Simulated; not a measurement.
# Te2Yb2, PBE +U: a self-consistent calculation at fixed positions

Program: an electronic-structure code (development build), plane waves with its own PAW datasets. The cell matches entry 1539725 of the Crystallography Open Database, at 1.025 times its volume per atom.

## Input

Lengths are in Å, energies in eV and positions fractional. Keys for the starting density, mixing and convergence are left out.

```yaml
crystal:
  lattice:
    - [0.0, 3.20696118, 3.20696118]
    - [6.41392237, 0.0, 6.41392237]
    - [3.20696118, 3.20696118, 0.0]
  atoms:
    - { symbol: Te, position: [0.0, 0.0, 0.0] }
    - { symbol: Te, position: [0.0, 0.5, 0.0] }
    - { symbol: Yb, position: [0.5, 0.25, 0.5] }
    - { symbol: Yb, position: [0.5, 0.75, 0.5] }
kpoints:
  mp_grid: { grid: [5, 3, 5], shift: [0.5, 0.0, 0.5] }
magnetization:
  spin_polarized: false
scf:
  occupations: { method: fermi_dirac, width: 0.0475 }
hamiltonian:
  pseudopotentials: { kind: paw }
  xc: pbe
  hubbard:
    projectors: all-electron-ortho-atomic
    sites: [{ species: Yb, l: f, u_eff: 7.32 }]
basis:
  ecutwfc: 420
```

## Result

- Free energy: -41555.5663 eV per cell, -10388.8916 eV per atom (its zero depends on the PAW datasets)
- Energy extrapolated to zero smearing: -41555.5663 eV per cell
- Valence electrons: 80
- k-points at the start of the run: 24
- Spin: not polarised

Electrons near each atom are the smooth valence density's integral over a sphere (radii in Å: Te 1.40, Yb 1.40). The spheres may overlap, only waves up to 11 Å⁻¹ are summed, and the values aren't ionic charges.

| Atom | Electrons |
|---|---|
| Te 1 | 14.25 |
| Te 2 | 14.25 |
| Yb 3 | 22.05 |
| Yb 4 | 22.05 |

Eigenvalues of the Hubbard occupation matrices (for one spin):

- Yb 3 4f: 1.00 1.00 1.00 1.00 1.00 1.00 1.00
- Yb 4 4f: 1.00 1.00 1.00 1.00 1.00 1.00 1.00

Long-wave Fourier components of the smooth valence density, as its integral over the cell times exp(-iG·r), in electrons:

| h k l | d, Å | Re | Im |
|---|---|---|---|
| 0 2 0 | 3.703 | -14.5 | 0.00 |
| 1 0 0 | 3.703 | -14.5 | 0.00 |
| 0 0 1 | 3.703 | -14.5 | 0.00 |
| 1 2 1 | 3.703 | -14.5 | 0.00 |
| 1 0 1 | 3.207 | 54.3 | 0.00 |
| 0 2 1 | 3.207 | 54.3 | 0.00 |
| 1 2 0 | 3.207 | 54.3 | 0.00 |
| 1 -2 0 | 2.268 | 41.1 | 0.00 |
| 0 2 -1 | 2.268 | 41.1 | 0.00 |
| 1 4 1 | 2.268 | 41.1 | 0.00 |
| 1 0 -1 | 2.268 | 41.1 | 0.00 |
| 2 2 1 | 2.268 | 41.1 | 0.00 |
| 1 2 2 | 2.268 | 41.1 | 0.00 |
| 0 4 1 | 1.934 | -11.9 | 0.00 |

This state isn't known to be the ground state.
